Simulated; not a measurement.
# Pd2O2, PBE +U: a self-consistent calculation at fixed positions

Program: an electronic-structure code (development build), plane waves with its own PAW datasets. The cell is a known structure type with other elements put in, at an estimated volume. It was generated, and needn't be a real material.

## Input

Lengths are in Å, energies in eV and positions fractional. Keys for the starting density, mixing and convergence are left out.

```yaml
crystal:
  lattice:
    - [4.53570522, 2.26785261, 2.26785261]
    - [2.26785261, 4.53570522, 2.26785261]
    - [2.26785261, 2.26785261, 4.53570522]
  symmetry: { detect: false, time_reversal: true }
  atoms:
    - { symbol: Pd, position: [0.0, 0.0, 0.0], spin: 2.0 }
    - { symbol: Pd, position: [0.5, 0.5, 0.5], spin: 2.0 }
    - { symbol: O, position: [0.25, 0.25, 0.25] }
    - { symbol: O, position: [0.75, 0.75, 0.75] }
kpoints:
  mp_grid: { grid: [7, 7, 7], shift: [0.0, 0.0, 0.0] }
magnetization:
  spin_polarized: true
scf:
  occupations: { method: fermi_dirac }
hamiltonian:
  pseudopotentials: { kind: paw }
  xc: pbe
  hubbard:
    projectors: all-electron-ortho-atomic
    sites: [{ species: Pd, l: d, u_eff: 3.82 }]
basis:
  ecutwfc: 420
```

## Result

- Free energy: -15072.9630 eV per cell, -3768.2407 eV per atom (its zero depends on the PAW datasets)
- Energy extrapolated to zero smearing: -15072.9624 eV per cell
- Valence electrons: 48
- k-points at the start of the run: 172
- Spin: collinear
- Total spin moment of the cell: about 0.0 μB

Electrons near each atom are the smooth valence density's integral over a sphere (radii in Å: Pd 1.40, O 0.95). The spheres may overlap, only waves up to 11 Å⁻¹ are summed, and the values aren't ionic charges. The spin moments are the program's own, from other spheres that don't overlap.

| Atom | Electrons | Spin moment, μB |
|---|---|---|
| Pd 1 | 17.08 | 1.07 |
| Pd 2 | 17.08 | -1.07 |
| O 3 | 5.56 | 0.00 |
| O 4 | 5.56 | 0.00 |

Long-wave Fourier components of the smooth valence density, as the integral over the cell of the density times exp(-iG·r), in electrons:

| h k l | d, Å | Re | Im |
|---|---|---|---|
| 0 1 1 | 2.619 | 12.6 | 0.00 |
| 1 0 1 | 2.619 | 12.6 | 0.00 |
| 1 1 0 | 2.619 | 12.6 | 0.00 |
| 2 2 2 | 2.619 | 12.6 | 0.00 |
| 1 1 2 | 2.268 | 24.5 | 0.00 |
| 1 2 1 | 2.268 | 24.5 | 0.00 |
| 2 1 1 | 2.268 | 24.5 | 0.00 |
| 3 2 3 | 1.604 | 14.1 | 0.00 |
| 3 3 2 | 1.604 | 14.1 | 0.00 |
| 0 1 -1 | 1.604 | 14.1 | 0.00 |
| 1 0 -1 | 1.604 | 14.1 | 0.00 |
| 1 -1 0 | 1.604 | 14.1 | 0.00 |
| 2 3 3 | 1.604 | 14.1 | 0.00 |
| 3 3 4 | 1.368 | 3.72 | 0.00 |

This state isn't known to be the ground state.
